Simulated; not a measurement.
# SnTl2As2S6, PBE: a self-consistent calculation at fixed positions

Program: an electronic-structure code (development build), plane waves with its own PAW datasets. The cell is strained, with displaced atoms. It was generated, and needn't be a real material.

## Input

Lengths are in Å, energies in eV and positions fractional. Keys for the starting density, mixing and convergence are left out.

```yaml
crystal:
  lattice:
    - [6.720105, 0.007582, -0.011601]
    - [-3.353486, 5.816112, 0.015552]
    - [-0.012442, 0.012075, 7.191898]
  atoms:
    - { symbol: Sn, position: [0.012141, 0.022651, 0.007869] }
    - { symbol: Tl, position: [0.326785, 0.663193, 0.364923] }
    - { symbol: Tl, position: [0.667425, 0.335246, 0.611704] }
    - { symbol: As, position: [0.331119, 0.666885, 0.936002] }
    - { symbol: As, position: [0.675001, 0.330295, 0.07656] }
    - { symbol: S, position: [0.211999, 0.331589, 0.769857] }
    - { symbol: S, position: [0.675691, 0.875916, 0.765202] }
    - { symbol: S, position: [0.132842, 0.790627, 0.767131] }
    - { symbol: S, position: [0.803495, 0.665622, 0.23259] }
    - { symbol: S, position: [0.333452, 0.130409, 0.231512] }
    - { symbol: S, position: [0.854516, 0.18215, 0.222157] }
kpoints:
  mp_grid: { grid: [3, 3, 3], shift: [0.0, 0.5, 0.0] }
magnetization:
  spin_polarized: false
scf:
  occupations: { method: fermi_dirac }
  lower_state_search: "off"
hamiltonian:
  pseudopotentials: { kind: paw }
  xc: pbe
basis:
  ecutwfc: 420
```

## Result

- Free energy: -44040.1412 eV per cell, -4003.6492 eV per atom (its zero depends on the PAW datasets)
- Energy extrapolated to zero smearing: -44040.1402 eV per cell
- Valence electrons: 106
- k-points at the start of the run: 14
- Spin: not polarised

Electrons near each atom are the smooth valence density's integral over a sphere (radii in Å: Sn 1.40, Tl 1.40, As 1.40, S 1.32). The spheres may overlap, only waves up to 11 Å⁻¹ are summed, and the values aren't ionic charges.

| Atom | Electrons |
|---|---|
| Sn 1 | 12.29 |
| Tl 2 | 11.13 |
| Tl 3 | 11.12 |
| As 4 | 14.07 |
| As 5 | 14.22 |
| S 6 | 5.30 |
| S 7 | 5.23 |
| S 8 | 5.29 |
| S 9 | 5.30 |
| S 10 | 5.33 |
| S 11 | 5.46 |

Long-wave Fourier components of the smooth valence density, as the integral over the cell of the density times exp(-iG·r), in electrons:

| h k l | d, Å | Re | Im |
|---|---|---|---|
| 0 0 1 | 7.192 | 24.7 | -2.65 |
| 1 0 0 | 5.825 | -6.64 | -0.57 |
| 0 1 0 | 5.820 | -7.18 | -1.67 |
| 1 -1 0 | 5.814 | -8.57 | 0.80 |
| 1 -1 -1 | 4.532 | 9.97 | 1.60 |
| 0 1 1 | 4.532 | 2.92 | -0.75 |
| 1 0 -1 | 4.530 | 2.84 | -1.65 |
| 1 0 1 | 4.524 | 11.6 | -1.50 |
| 0 1 -1 | 4.517 | 11.4 | -0.69 |
| 1 -1 1 | 4.511 | 1.84 | 3.35 |
| 0 0 2 | 3.596 | 3.74 | -2.38 |
| 1 1 0 | 3.363 | 38.9 | -0.54 |
| 2 -1 0 | 3.360 | 38.5 | -0.90 |
| 1 -2 0 | 3.357 | 38.5 | 2.45 |

This state isn't known to be the ground state.
